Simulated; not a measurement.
# PrCuGa3, a composed functional: a self-consistent calculation at fixed positions

Program: an electronic-structure code (development build), plane waves with its own PAW datasets. The cell is strained, with displaced atoms. It was generated, and needn't be a real material.

## Input

Lengths are in Å, energies in eV and positions fractional. Keys for the starting density, mixing and convergence are left out.

```yaml
crystal:
  lattice:
    - [0.006718, 4.298296, 0.004425]
    - [4.278008, 0.006718, 0.013499]
    - [2.125543, 2.146994, -5.330392]
  atoms:
    - { symbol: Pr, position: [0.142797, 0.134986, 0.695005] }
    - { symbol: Cu, position: [0.511885, 0.503777, 0.966975] }
    - { symbol: Ga, position: [0.896049, 0.385505, 0.216986] }
    - { symbol: Ga, position: [0.415065, 0.905911, 0.193084] }
    - { symbol: Ga, position: [0.741894, 0.753998, 0.509173] }
kpoints:
  mp_grid: { grid: [5, 5, 4], shift: [0.5, 0.0, 0.0] }
magnetization:
  spin_polarized: false
scf:
  occupations: { method: fermi_dirac }
  lower_state_search: "off"
hamiltonian:
  pseudopotentials: { kind: paw }
  xc: { exchange: { rpbe: 0.21, pbe: 0.79 }, correlation: pbe }
basis:
  ecutwfc: 420
```

## Result

- Free energy: -24917.3814 eV per cell, -4983.4763 eV per atom (its zero depends on the PAW datasets)
- Energy extrapolated to zero smearing: -24917.1316 eV per cell
- Valence electrons: 71
- k-points at the start of the run: 51
- Spin: not polarised

Electrons near each atom are the smooth valence density's integral over a sphere (radii in Å: Pr 1.40, Cu 1.40, Ga 1.40). The spheres may overlap, only waves up to 11 Å⁻¹ are summed, and the values aren't ionic charges.

| Atom | Electrons |
|---|---|
| Pr 1 | 10.35 |
| Cu 2 | 18.70 |
| Ga 3 | 12.08 |
| Ga 4 | 12.06 |
| Ga 5 | 12.18 |

Long-wave Fourier components of the smooth valence density, as its integral over the cell times exp(-iG·r), in electrons:

| h k l | d, Å | Re | Im |
|---|---|---|---|
| 0 0 1 | 5.339 | 8.65 | -8.48 |
| 1 0 0 | 3.990 | -12.6 | 6.58 |
| 1 0 1 | 3.985 | -12.3 | -6.20 |
| 0 1 0 | 3.980 | -10.0 | 3.92 |
| 0 1 1 | 3.962 | -13.0 | -6.36 |
| 1 1 1 | 3.037 | 10.9 | 3.00 |
| 1 -1 0 | 3.027 | 11.0 | 0.81 |
| 0 1 -1 | 2.745 | -15.6 | -6.36 |
| 1 0 -1 | 2.744 | -19.3 | -6.98 |
| 1 0 2 | 2.739 | -18.7 | 5.57 |
| 0 1 2 | 2.728 | -15.0 | 3.46 |
| 0 0 2 | 2.670 | 3.33 | -7.36 |
| 1 1 0 | 2.647 | -0.95 | -21.9 |
| 1 -1 1 | 2.637 | 0.04 | 22.7 |

This state isn't known to be the ground state.
